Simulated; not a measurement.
# Ho2Ga4, a composed functional: a self-consistent calculation at fixed positions

Program: an electronic-structure code (development build), plane waves with its own PAW datasets. The cell is a known structure type with other elements put in, at an estimated volume. It was generated, and needn't be a real material.

## Input

Lengths are in Å, energies in eV and positions fractional. Keys for the starting density, mixing and convergence are left out.

```yaml
crystal:
  lattice:
    - [2.269483, 3.930859, 0.0]
    - [-2.269483, 3.930859, 0.0]
    - [0.0, 0.0, 7.336332]
  atoms:
    - { symbol: Ho, position: [0.0, 0.0, 0.25] }
    - { symbol: Ho, position: [0.0, 0.0, 0.75] }
    - { symbol: Ga, position: [0.3333, 0.3334, 0.04106] }
    - { symbol: Ga, position: [0.6666, 0.6667, 0.54106] }
    - { symbol: Ga, position: [0.3333, 0.3334, 0.45894] }
    - { symbol: Ga, position: [0.6667, 0.6667, 0.95894] }
kpoints:
  mp_grid: { grid: [5, 5, 3], shift: [0.0, 0.0, 0.5] }
magnetization:
  spin_polarized: false
scf:
  occupations: { method: fermi_dirac }
  lower_state_search: "off"
hamiltonian:
  pseudopotentials: { kind: paw }
  xc: { exchange: { rpw86: 0.7, pbe: 0.3 }, correlation: pbesol }
basis:
  ecutwfc: 420
```

## Result

- Free energy: -37996.7751 eV per cell, -6332.7958 eV per atom (its zero depends on the PAW datasets)
- Energy extrapolated to zero smearing: -37996.0869 eV per cell
- Valence electrons: 94
- k-points at the start of the run: 24
- Spin: not polarised

Electrons near each atom are the smooth valence density's integral over a sphere (radii in Å: Ho 1.40, Ga 1.40). The spheres may overlap, only waves up to 11 Å⁻¹ are summed, and the values aren't ionic charges.

| Atom | Electrons |
|---|---|
| Ho 1 | 18.96 |
| Ho 2 | 18.96 |
| Ga 3 | 12.04 |
| Ga 4 | 12.04 |
| Ga 5 | 12.04 |
| Ga 6 | 12.04 |

Long-wave Fourier components of the smooth valence density, as the integral over the cell of the density times exp(-iG·r), in electrons:

| h k l | d, Å | Re | Im |
|---|---|---|---|
| 0 1 0 | 3.931 | 11.0 | 0.01 |
| 1 0 0 | 3.931 | 11.0 | 0.00 |
| 1 1 0 | 3.931 | 11.0 | 0.00 |
| 0 0 2 | 3.668 | 4.39 | 0.00 |
| 0 1 1 | 3.465 | -8.73 | 0.00 |
| 0 1 -1 | 3.465 | 8.73 | 0.00 |
| 1 0 1 | 3.465 | -8.73 | 0.00 |
| 1 0 -1 | 3.465 | 8.74 | 0.00 |
| 1 1 1 | 3.465 | 8.73 | 0.00 |
| 1 1 -1 | 3.465 | -8.74 | 0.00 |
| 0 1 2 | 2.682 | -39.8 | 0.00 |
| 0 1 -2 | 2.682 | -39.8 | 0.00 |
| 1 0 2 | 2.682 | -39.8 | 0.00 |
| 1 0 -2 | 2.682 | -39.8 | 0.00 |

This state isn't known to be the ground state. Spin polarisation was switched off, and a magnetic state may lie much lower.
